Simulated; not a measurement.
# Cu2Ba2C6Y2, PBE: a self-consistent calculation at fixed positions

Program: an electronic-structure code (development build), plane waves with its own PAW datasets. The cell is a known structure type with other elements put in, at an estimated volume. It was generated, and needn't be a real material.

## Input

Lengths are in Å, energies in eV and positions fractional. Keys for the starting density, mixing and convergence are left out.

```yaml
crystal:
  lattice:
    - [3.669879, 0.0, 0.0]
    - [1.834939, -6.131474, 0.0]
    - [0.0, 0.0, -9.411934]
  atoms:
    - { symbol: Cu, position: [0.4673, 0.0654, 0.75] }
    - { symbol: Cu, position: [0.5327, 0.9346, 0.25] }
    - { symbol: Ba, position: [0.74997, 0.50006, 0.75] }
    - { symbol: Ba, position: [0.25003, 0.49994, 0.25] }
    - { symbol: C, position: [0.3622, 0.2756, 0.94085] }
    - { symbol: C, position: [0.6378, 0.7244, 0.44085] }
    - { symbol: C, position: [0.6378, 0.7244, 0.05915] }
    - { symbol: C, position: [0.3622, 0.2756, 0.55915] }
    - { symbol: "Y", position: [0.0, 0.0, 0.0] }
    - { symbol: "Y", position: [0.0, 0.0, 0.5] }
    - { symbol: C, position: [0.07094, 0.85812, 0.75] }
    - { symbol: C, position: [0.92906, 0.14188, 0.25] }
kpoints:
  mp_grid: { grid: [5, 3, 2], shift: [0.5, 0.5, 0.0] }
magnetization:
  spin_polarized: false
scf:
  occupations: { method: fermi_dirac }
  lower_state_search: "off"
hamiltonian:
  pseudopotentials: { kind: paw }
  xc: pbe
basis:
  ecutwfc: 420
```

## Result

- Free energy: -34338.7858 eV per cell, -2861.5655 eV per atom (its zero depends on the PAW datasets)
- Energy extrapolated to zero smearing: -34338.5764 eV per cell
- Valence electrons: 104
- k-points at the start of the run: 16
- Spin: not polarised

Electrons near each atom are the smooth valence density's integral over a sphere (radii in Å: Cu 1.40, Ba 1.40, C 1.06, Y 1.40). The spheres may overlap, only waves up to 11 Å⁻¹ are summed, and the values aren't ionic charges.

| Atom | Electrons |
|---|---|
| Cu 1 | 18.65 |
| Cu 2 | 18.65 |
| Ba 3 | 7.45 |
| Ba 4 | 7.45 |
| C 5 | 3.33 |
| C 6 | 3.33 |
| C 7 | 3.33 |
| C 8 | 3.33 |
| Y 9 | 9.03 |
| Y 10 | 9.03 |
| C 11 | 3.43 |
| C 12 | 3.43 |

Long-wave Fourier components of the smooth valence density, as its integral over the cell times exp(-iG·r), in electrons:

| h k l | d, Å | Re | Im |
|---|---|---|---|
| 0 1 0 | 6.131 | 37.3 | 0.00 |
| 0 1 1 | 5.138 | 13.2 | 0.00 |
| 0 1 -1 | 5.138 | -13.2 | 0.00 |
| 0 0 2 | 4.706 | -27.3 | 0.00 |
| 0 1 2 | 3.733 | -11.1 | 0.00 |
| 0 1 -2 | 3.733 | -11.1 | 0.00 |
| 1 0 0 | 3.516 | -19.9 | 0.00 |
| 1 1 0 | 3.516 | -19.9 | 0.00 |
| 1 0 1 | 3.293 | 3.11 | 0.00 |
| 1 0 -1 | 3.293 | -3.11 | 0.00 |
| 1 1 1 | 3.293 | -3.11 | 0.00 |
| 1 1 -1 | 3.293 | 3.11 | 0.00 |
| 0 2 0 | 3.066 | 27.8 | 0.00 |
| 0 2 1 | 2.915 | 15.5 | 0.00 |

This state isn't known to be the ground state.
